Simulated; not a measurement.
# Co7P4, PBE: a self-consistent calculation at fixed positions

Program: an electronic-structure code (development build), plane waves with its own PAW datasets. The cell is a crystal's, with a point defect. It was generated, and needn't be a real material.

## Input

Lengths are in Å, energies in eV and positions fractional. Keys for the starting density, mixing and convergence are left out.

```yaml
crystal:
  lattice:
    - [6.667018, -0.028766, -0.020907]
    - [-0.024571, 5.743458, 0.043069]
    - [-0.011087, 0.026738, 3.467718]
  atoms:
    - { symbol: Co, position: [0.678315, 0.046786, 0.760676] }
    - { symbol: Co, position: [0.842988, 0.538481, 0.736982] }
    - { symbol: Co, position: [0.181252, 0.479563, 0.284012] }
    - { symbol: P, position: [0.879555, 0.237073, 0.254102] }
    - { symbol: P, position: [0.118017, 0.747467, 0.721295] }
    - { symbol: P, position: [0.412531, 0.236042, 0.738124] }
    - { symbol: P, position: [0.621895, 0.738933, 0.250282] }
    - { symbol: Co, position: [0.927038, 0.854872, 0.224302] }
    - { symbol: Co, position: [0.06593, 0.171415, 0.748338] }
    - { symbol: Co, position: [0.410649, 0.625353, 0.746063] }
    - { symbol: Co, position: [0.56715, 0.364017, 0.241299] }
kpoints:
  mp_grid: { grid: [3, 3, 5], shift: [0.0, 0.0, 0.0] }
magnetization:
  spin_polarized: false
scf:
  occupations: { method: cold, width: 0.1084 }
  lower_state_search: "off"
hamiltonian:
  pseudopotentials: { kind: paw }
  xc: pbe
basis:
  ecutwfc: 420
```

## Result

- Free energy: -38910.0948 eV per cell, -3537.2813 eV per atom (its zero depends on the PAW datasets)
- Energy extrapolated to zero smearing: -38910.0981 eV per cell
- Valence electrons: 139
- k-points at the start of the run: 23
- Spin: not polarised

Electrons near each atom are the smooth valence density's integral over a sphere (radii in Å: Co 1.39, P 1.39). The spheres may overlap, only waves up to 11 Å⁻¹ are summed, and the values aren't ionic charges.

| Atom | Electrons |
|---|---|
| Co 1 | 17.09 |
| Co 2 | 16.99 |
| Co 3 | 16.95 |
| P 4 | 5.45 |
| P 5 | 5.39 |
| P 6 | 5.36 |
| P 7 | 5.14 |
| Co 8 | 17.47 |
| Co 9 | 17.26 |
| Co 10 | 17.39 |
| Co 11 | 17.66 |

Long-wave Fourier components of the smooth valence density, as its integral over the cell times exp(-iG·r), in electrons:

| h k l | d, Å | Re | Im |
|---|---|---|---|
| 1 0 0 | 6.667 | 8.87 | 12.5 |
| 0 1 0 | 5.743 | -19.5 | -4.83 |
| 1 -1 0 | 4.370 | 12.5 | 13.2 |
| 1 1 0 | 4.333 | 11.3 | 19.8 |
| 0 0 1 | 3.467 | -1.30 | 13.8 |
| 2 0 0 | 3.333 | 11.0 | -5.64 |
| 1 0 -1 | 3.084 | 4.97 | 6.84 |
| 1 0 1 | 3.068 | -6.82 | 1.30 |
| 0 1 1 | 2.988 | 7.04 | 10.5 |
| 0 1 -1 | 2.949 | 3.80 | -9.05 |
| 2 -1 0 | 2.894 | 36.0 | -8.26 |
| 2 1 0 | 2.872 | -26.5 | -13.1 |
| 0 2 0 | 2.871 | 15.2 | -8.78 |
| 1 -1 -1 | 2.737 | 20.3 | 8.67 |

This state isn't known to be the ground state.
